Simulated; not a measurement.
# Fe4Ni4Ge4, PBE with spin-orbit coupling: a self-consistent calculation at fixed positions

Program: an electronic-structure code (development build), plane waves with its own PAW datasets. The cell is a known structure type with other elements put in, at an estimated volume. It was generated, and needn't be a real material.

## Input

Lengths are in Å, energies in eV and positions fractional. Keys for the starting density, mixing and convergence are left out.

```yaml
crystal:
  lattice:
    - [5.114654, 0.0, 0.0]
    - [0.0, 3.594568, 0.0]
    - [0.0, 0.0, 10.276436]
  atoms:
    - { symbol: Fe, position: [0.11787, 0.25, 0.352] }
    - { symbol: Fe, position: [0.38213, 0.75, 0.852] }
    - { symbol: Fe, position: [0.61787, 0.25, 0.148] }
    - { symbol: Fe, position: [0.88213, 0.75, 0.648] }
    - { symbol: Ni, position: [0.09597, 0.25, 0.04111] }
    - { symbol: Ni, position: [0.40403, 0.75, 0.54111] }
    - { symbol: Ni, position: [0.59597, 0.25, 0.45889] }
    - { symbol: Ni, position: [0.90403, 0.75, 0.95889] }
    - { symbol: Ge, position: [0.36901, 0.25, 0.62128] }
    - { symbol: Ge, position: [0.13099, 0.75, 0.12128] }
    - { symbol: Ge, position: [0.86901, 0.25, 0.87872] }
    - { symbol: Ge, position: [0.63099, 0.75, 0.37872] }
kpoints:
  mp_grid: { grid: [4, 5, 2], shift: [0.0, 0.5, 0.5] }
magnetization:
  noncollinear: true
  spin_orbit: true
scf:
  occupations: { method: fermi_dirac }
hamiltonian:
  pseudopotentials: { kind: paw_fr }
  xc: pbe
basis:
  ecutwfc: 420
```

## Result

- Free energy: -58445.2564 eV per cell, -4870.4380 eV per atom (its zero depends on the PAW datasets)
- Energy extrapolated to zero smearing: -58444.8404 eV per cell
- Valence electrons: 192
- k-points at the start of the run: 9
- Spin: spinor wavefunctions, with every site's spin moment under 0.01 μB

Electrons near each atom are the smooth valence density's integral over a sphere (radii in Å: Fe 1.40, Ni 1.38, Ge 1.40). The spheres may overlap, only waves up to 11 Å⁻¹ are summed, and the values aren't ionic charges.

| Atom | Electrons |
|---|---|
| Fe 1 | 15.06 |
| Fe 2 | 15.06 |
| Fe 3 | 15.06 |
| Fe 4 | 15.06 |
| Ni 5 | 19.12 |
| Ni 6 | 19.12 |
| Ni 7 | 19.12 |
| Ni 8 | 19.12 |
| Ge 9 | 14.08 |
| Ge 10 | 14.08 |
| Ge 11 | 14.08 |
| Ge 12 | 14.08 |

Long-wave Fourier components of the smooth valence density, as the integral over the cell of the density times exp(-iG·r), in electrons:

| h k l | d, Å | Re | Im |
|---|---|---|---|
| 0 0 2 | 5.138 | 42.7 | 0.00 |
| 1 0 1 | 4.579 | 49.3 | 0.00 |
| 1 0 -1 | 4.579 | 49.3 | 0.00 |
| 1 0 2 | 3.625 | -15.3 | 0.00 |
| 1 0 -2 | 3.625 | 15.3 | 0.00 |
| 0 1 1 | 3.393 | -25.3 | 0.00 |
| 0 1 -1 | 3.393 | 25.3 | 0.00 |
| 1 0 3 | 2.846 | 45.3 | 0.00 |
| 1 0 -3 | 2.846 | 45.3 | 0.00 |
| 1 1 1 | 2.827 | 8.49 | 0.00 |
| 1 1 -1 | 2.827 | 8.49 | 0.00 |
| 1 -1 1 | 2.827 | -8.49 | 0.00 |
| 1 -1 -1 | 2.827 | -8.49 | 0.00 |
| 0 0 4 | 2.569 | -43.8 | 0.00 |

A later search on this cell and these settings reached a state 353 meV per atom lower, so the state above isn't the ground state.
